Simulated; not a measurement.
# Cd2Cl2O2H2, BLYP: a self-consistent calculation at fixed positions

Program: an electronic-structure code (development build), plane waves with its own PAW datasets. The cell is strained, with displaced atoms. It was generated, and needn't be a real material.

## Input

Lengths are in Å, energies in eV and positions fractional. Keys for the starting density, mixing and convergence are left out.

```yaml
crystal:
  lattice:
    - [1.816043, 3.156766, -0.02317]
    - [-1.856407, 3.18007, 0.008717]
    - [-0.089475, -0.023415, 10.409088]
  atoms:
    - { symbol: Cd, position: [0.331571, 0.33643, 0.998477] }
    - { symbol: Cd, position: [0.669653, 0.67784, 0.50049] }
    - { symbol: Cl, position: [0.333404, 0.326177, 0.335585] }
    - { symbol: Cl, position: [0.664103, 0.667531, 0.837693] }
    - { symbol: O, position: [0.999703, 0.001218, 0.100582] }
    - { symbol: O, position: [0.997383, 0.996847, 0.599122] }
    - { symbol: H, position: [0.997745, 0.000448, 0.001279] }
    - { symbol: H, position: [0.000633, 0.004523, 0.499999] }
kpoints:
  mp_grid: { grid: [6, 6, 2], shift: [0.5, 0.0, 0.0] }
magnetization:
  spin_polarized: false
scf:
  occupations: { method: gaussian, width: 0.0341 }
  lower_state_search: "off"
hamiltonian:
  pseudopotentials: { kind: paw }
  xc: blyp
basis:
  ecutwfc: 420
```

## Result

- Free energy: -19880.3077 eV per cell, -2485.0385 eV per atom (its zero depends on the PAW datasets)
- Energy extrapolated to zero smearing: -19880.3077 eV per cell
- Valence electrons: 68
- k-points at the start of the run: 36
- Spin: not polarised

Electrons near each atom are the smooth valence density's integral over a sphere (radii in Å: Cd 1.40, Cl 1.28, O 0.95, H 0.66). The spheres may overlap, only waves up to 11 Å⁻¹ are summed, and the values aren't ionic charges.

| Atom | Electrons |
|---|---|
| Cd 1 | 18.66 |
| Cd 2 | 18.66 |
| Cl 3 | 6.19 |
| Cl 4 | 6.20 |
| O 5 | 5.69 |
| O 6 | 5.70 |
| H 7 | 0.97 |
| H 8 | 0.97 |

Long-wave Fourier components of the smooth valence density, as its integral over the cell times exp(-iG·r), in electrons:

| h k l | d, Å | Re | Im |
|---|---|---|---|
| 0 0 1 | 10.408 | 0.04 | 0.14 |
| 0 0 2 | 5.204 | 33.9 | -0.39 |
| 0 0 3 | 3.469 | -0.12 | 0.74 |
| 0 1 0 | 3.195 | -6.56 | 0.56 |
| 1 1 0 | 3.168 | -8.35 | 0.74 |
| 1 0 0 | 3.159 | -6.98 | 0.12 |
| 0 1 1 | 3.065 | -6.57 | -20.9 |
| 0 1 -1 | 3.043 | 4.16 | -20.4 |
| 1 0 -1 | 3.038 | 5.03 | -20.3 |
| 1 1 -1 | 3.035 | -3.84 | 19.5 |
| 1 1 1 | 3.027 | 6.14 | 19.5 |
| 1 0 1 | 3.009 | -5.27 | -20.5 |
| 0 1 2 | 2.738 | -6.76 | -10.1 |
| 1 0 -2 | 2.722 | -7.58 | 10.9 |

This state isn't known to be the ground state.
